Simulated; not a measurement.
# Gd2Cs2Cd2Se6, PBE: a self-consistent calculation at fixed positions

Program: an electronic-structure code (development build), plane waves with its own PAW datasets. The cell is a slab in vacuum. It was generated, and needn't be a real material.

## Input

Lengths are in Å, energies in eV and positions fractional. Keys for the starting density, mixing and convergence are left out.

```yaml
crystal:
  lattice:
    - [11.349827, 0.0, 0.0]
    - [-1.17999, 16.54494, 0.0]
    - [0.0, 0.0, 13.509375]
  atoms:
    - { symbol: Gd, position: [0.998933, 0.755207, 0.077492] }
    - { symbol: Gd, position: [0.493321, 0.746428, 0.074536] }
    - { symbol: Cs, position: [0.735029, 0.493916, 0.081927] }
    - { symbol: Cs, position: [0.245291, 0.007741, 0.076563] }
    - { symbol: Cd, position: [0.751707, 0.210052, 0.084455] }
    - { symbol: Cd, position: [0.24717, 0.291802, 0.072984] }
    - { symbol: Se, position: [0.945814, 0.128281, 0.084317] }
    - { symbol: Se, position: [0.454646, 0.372347, 0.079628] }
    - { symbol: Se, position: [0.04446, 0.37337, 0.076962] }
    - { symbol: Se, position: [0.541884, 0.129487, 0.087876] }
    - { symbol: Se, position: [0.740413, 0.810802, 0.078666] }
    - { symbol: Se, position: [0.247352, 0.691266, 0.075822] }
kpoints:
  mp_grid: { grid: [2, 1, 1], shift: [0.5, 0.5, 0.0] }
magnetization:
  spin_polarized: false
scf:
  occupations: { method: fermi_dirac }
  lower_state_search: "off"
hamiltonian:
  pseudopotentials: { kind: paw }
  xc: pbe
basis:
  ecutwfc: 420
```

## Result

- Free energy: -79314.9690 eV per cell, -6609.5808 eV per atom (its zero depends on the PAW datasets)
- Energy extrapolated to zero smearing: -79313.7805 eV per cell
- Valence electrons: 190
- k-points at the start of the run: 1
- Spin: not polarised

Electrons near each atom are the smooth valence density's integral over a sphere (radii in Å: Gd 1.40, Cs 1.40, Cd 1.40, Se 1.40). The spheres may overlap, only waves up to 11 Å⁻¹ are summed, and the values aren't ionic charges.

| Atom | Electrons |
|---|---|
| Gd 1 | 15.75 |
| Gd 2 | 15.77 |
| Cs 3 | 6.66 |
| Cs 4 | 6.66 |
| Cd 5 | 18.56 |
| Cd 6 | 18.54 |
| Se 7 | 14.73 |
| Se 8 | 14.78 |
| Se 9 | 14.70 |
| Se 10 | 14.76 |
| Se 11 | 14.87 |
| Se 12 | 14.90 |

Long-wave Fourier components of the smooth valence density, as its integral over the cell times exp(-iG·r), in electrons:

| h k l | d, Å | Re | Im |
|---|---|---|---|
| 0 1 0 | 16.545 | -0.11 | -20.5 |
| 0 0 1 | 13.509 | 162 | -88.1 |
| 1 0 0 | 11.321 | -0.99 | -0.04 |
| 0 1 1 | 10.464 | -11.9 | -17.9 |
| 0 1 -1 | 10.464 | 10.4 | -15.8 |
| 1 -1 0 | 9.669 | -0.03 | 19.4 |
| 1 1 0 | 9.048 | 2.20 | 18.2 |
| 1 0 1 | 8.677 | 1.34 | -0.41 |
| 1 0 -1 | 8.677 | -2.68 | -1.88 |
| 0 2 0 | 8.273 | -75.0 | 0.90 |
| 1 -1 1 | 7.863 | 9.26 | 18.5 |
| 1 -1 -1 | 7.863 | -8.01 | 16.1 |
| 1 1 1 | 7.518 | 10.6 | 13.4 |
| 1 1 -1 | 7.518 | -8.00 | 17.6 |

This state isn't known to be the ground state.
